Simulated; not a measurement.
# O4Pt, a composed functional: a self-consistent calculation at fixed positions

Program: an electronic-structure code (development build), plane waves with its own PAW datasets. The system is an isolated atom, molecule or cluster in a periodic box.

## Input

Lengths are in Å, energies in eV and positions fractional. Keys for the starting density, mixing and convergence are left out.

```yaml
crystal:
  lattice:
    - [12.292387, 0.0, 0.0]
    - [0.0, 12.292387, 0.0]
    - [0.0, 0.0, 12.292387]
  atoms:
    - { symbol: O, position: [0.5, 0.383604888, 0.616395112] }
    - { symbol: O, position: [0.5, 0.383604888, 0.383604888] }
    - { symbol: O, position: [0.5, 0.616395112, 0.383604888] }
    - { symbol: O, position: [0.5, 0.616395112, 0.616395112] }
    - { symbol: Pt, position: [0.5, 0.5, 0.5] }
kpoints:
  mp_grid: { grid: [1, 1, 1], shift: [0.0, 0.0, 0.0] }
magnetization:
  spin_polarized: false
scf:
  occupations: { method: fermi_dirac }
  lower_state_search: "off"
hamiltonian:
  pseudopotentials: { kind: paw }
  xc:
    exchange: { pbe: { weight: 1.0, kappa: 1.06, mu: 0.2713 } }
    correlation: pbe
basis:
  ecutwfc: 420
```

## Result

- Free energy: -14887.2708 eV per cell, -2977.4542 eV per atom (its zero depends on the PAW datasets)
- Energy extrapolated to zero smearing: -14887.1183 eV per cell
- Valence electrons: 42
- k-points at the start of the run: 1
- Spin: not polarised

Electrons near each atom are the smooth valence density's integral over a sphere (radii in Å: O 0.95, Pt 1.40). The spheres may overlap, only waves up to 11 Å⁻¹ are summed, and the values aren't ionic charges.

| Atom | Electrons |
|---|---|
| O 1 | 5.27 |
| O 2 | 5.27 |
| O 3 | 5.27 |
| O 4 | 5.27 |
| Pt 5 | 16.79 |

Long-wave Fourier components of the smooth valence density, as its integral over the cell times exp(-iG·r), in electrons:

| h k l | d, Å | Re | Im |
|---|---|---|---|
| 0 0 1 | 12.292 | -34.7 | 0.00 |
| 0 1 0 | 12.292 | -34.7 | 0.00 |
| 1 0 0 | 12.292 | -40.9 | 0.00 |
| 0 1 1 | 8.692 | 29.3 | 0.00 |
| 0 1 -1 | 8.692 | 29.3 | 0.00 |
| 1 0 1 | 8.692 | 33.8 | 0.00 |
| 1 0 -1 | 8.692 | 33.8 | 0.00 |
| 1 1 0 | 8.692 | 33.8 | 0.00 |
| 1 -1 0 | 8.692 | 33.8 | 0.00 |
| 1 1 1 | 7.097 | -28.5 | 0.00 |
| 1 1 -1 | 7.097 | -28.5 | 0.00 |
| 1 -1 1 | 7.097 | -28.5 | 0.00 |
| 1 -1 -1 | 7.097 | -28.5 | 0.00 |
| 0 0 2 | 6.146 | 17.7 | 0.00 |

This state isn't known to be the ground state.
